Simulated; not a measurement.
# Y, a composed functional: a self-consistent calculation at fixed positions

Program: an electronic-structure code (development build), plane waves with its own PAW datasets. The system is an isolated atom, molecule or cluster in a periodic box.

## Input

Lengths are in Å, energies in eV and positions fractional. Keys for the starting density, mixing and convergence are left out.

```yaml
crystal:
  lattice:
    - [8.287299, 0.0, 0.0]
    - [0.0, 8.329341, 0.0]
    - [0.0, 0.0, 8.469788]
  atoms:
    - { symbol: "Y", position: [0.246468, 0.107309, 0.659752] }
kpoints:
  mp_grid: { grid: [1, 1, 1], shift: [0.0, 0.0, 0.0] }
magnetization:
  spin_polarized: false
scf:
  occupations: { method: gaussian, width: 0.0803 }
  lower_state_search: "off"
hamiltonian:
  pseudopotentials: { kind: paw }
  xc:
    exchange: { pbe: { weight: 1.0, kappa: 0.946, mu: 0.1431 } }
    correlation: { pbe: { weight: 1.0, beta: 0.0708 } }
basis:
  ecutwfc: 420
```

## Result

- Free energy: -3795.6760 eV per cell, -3795.6760 eV per atom (its zero depends on the PAW datasets)
- Energy extrapolated to zero smearing: -3795.6398 eV per cell
- Valence electrons: 11
- k-points at the start of the run: 1
- Spin: not polarised

Electrons near each atom are the smooth valence density's integral over a sphere (radii in Å: Y 1.40). The spheres may overlap, only waves up to 11 Å⁻¹ are summed, and the values aren't ionic charges.

| Atom | Electrons |
|---|---|
| Y 1 | 8.66 |

Long-wave Fourier components of the smooth valence density, as its integral over the cell times exp(-iG·r), in electrons:

| h k l | d, Å | Re | Im |
|---|---|---|---|
| 0 0 1 | 8.470 | -5.14 | 8.08 |
| 0 1 0 | 8.329 | 7.45 | -5.95 |
| 1 0 0 | 8.287 | 0.21 | -9.51 |
| 0 1 1 | 5.939 | 0.91 | 8.42 |
| 0 1 -1 | 5.939 | -8.02 | -2.74 |
| 1 0 1 | 5.923 | 7.03 | 4.70 |
| 1 0 -1 | 5.923 | -7.23 | 4.38 |
| 1 1 0 | 5.875 | -5.11 | -6.70 |
| 1 -1 0 | 5.875 | 5.40 | -6.46 |
| 1 1 1 | 4.827 | 7.57 | -0.65 |
| 1 1 -1 | 4.827 | -2.62 | 7.14 |
| 1 -1 1 | 4.827 | 2.30 | 7.25 |
| 1 -1 -1 | 4.827 | -7.54 | -0.98 |
| 0 0 2 | 4.235 | -3.00 | -6.43 |

This state isn't known to be the ground state.
